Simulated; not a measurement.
# I2C6N2H4, r2SCAN: a self-consistent calculation at fixed positions

Program: an electronic-structure code (development build), plane waves with its own PAW datasets. The cell is a known structure type with other elements put in, at an estimated volume, with no exact symmetry. It was generated, and needn't be a real material.

## Input

Lengths are in Å, energies in eV and positions fractional. Keys for the starting density, mixing and convergence are left out.

```yaml
crystal:
  lattice:
    - [4.18660129, 0.03306917, -0.04720018]
    - [-0.36968664, 7.21920987, -0.04420513]
    - [-1.39810837, -3.15646093, 6.88035214]
  atoms:
    - { symbol: I, position: [0.844492, 0.291865, 0.68423] }
    - { symbol: I, position: [0.18982, 0.705215, 0.336995] }
    - { symbol: C, position: [0.951623, 0.436582, 0.533244] }
    - { symbol: C, position: [0.023638, 0.556524, 0.446058] }
    - { symbol: "N", position: [0.627768, 0.092437, 0.897671] }
    - { symbol: "N", position: [0.40099, 0.922862, 0.123956] }
    - { symbol: C, position: [0.611767, 0.892204, 0.848698] }
    - { symbol: C, position: [0.397594, 0.112219, 0.165487] }
    - { symbol: H, position: [0.687806, 0.768356, 0.727999] }
    - { symbol: H, position: [0.320439, 0.216747, 0.26975] }
    - { symbol: C, position: [0.510035, 0.809044, 0.964511] }
    - { symbol: C, position: [0.509828, 0.189605, 0.027947] }
    - { symbol: H, position: [0.503069, 0.658213, 0.910278] }
    - { symbol: H, position: [0.528163, 0.345861, 0.072982] }
kpoints:
  mp_grid: { grid: [5, 3, 3], shift: [0.0, 0.0, 0.5] }
magnetization:
  spin_polarized: false
scf:
  occupations: { method: fermi_dirac }
  lower_state_search: "off"
hamiltonian:
  pseudopotentials: { kind: paw }
  xc: r2scan
basis:
  ecutwfc: 500
```

## Result

- Free energy: -17392.0501 eV per cell, -1242.2893 eV per atom (its zero depends on the PAW datasets)
- Energy extrapolated to zero smearing: -17392.0501 eV per cell
- Valence electrons: 72
- k-points at the start of the run: 23
- Spin: not polarised

Electrons near each atom are the smooth valence density's integral over a sphere (radii in Å: I 1.40, C 1.06, N 1.02, H 0.66). The spheres may overlap, only waves up to 11 Å⁻¹ are summed, and the values aren't ionic charges.

| Atom | Electrons |
|---|---|
| I 1 | 15.20 |
| I 2 | 15.42 |
| C 3 | 4.12 |
| C 4 | 4.32 |
| N 5 | 5.81 |
| N 6 | 5.58 |
| C 7 | 4.88 |
| C 8 | 4.95 |
| H 9 | 0.85 |
| H 10 | 1.03 |
| C 11 | 4.96 |
| C 12 | 5.23 |
| H 13 | 1.01 |
| H 14 | 0.96 |

Long-wave Fourier components of the smooth valence density, as the integral over the cell of the density times exp(-iG·r), in electrons:

| h k l | d, Å | Re | Im |
|---|---|---|---|
| 0 0 1 | 6.843 | -1.71 | 0.08 |
| 0 1 0 | 6.545 | 0.53 | -0.60 |
| 0 1 -1 | 6.223 | -1.05 | -1.57 |
| 1 0 0 | 4.068 | -1.28 | 0.40 |
| 0 1 1 | 3.966 | 34.9 | -1.82 |
| 1 0 -1 | 3.921 | 2.73 | 0.07 |
| 0 1 -2 | 3.752 | 21.2 | 3.16 |
| 1 -1 0 | 3.688 | -36.9 | 2.67 |
| 0 2 -1 | 3.604 | 16.4 | 2.14 |
| 1 1 -1 | 3.541 | -21.1 | 0.82 |
| 0 0 2 | 3.421 | -5.19 | 2.64 |
| 1 -1 1 | 3.284 | -4.30 | 0.63 |
| 0 2 0 | 3.273 | -16.0 | -0.65 |
| 1 1 0 | 3.262 | 1.93 | -1.35 |

This state isn't known to be the ground state.
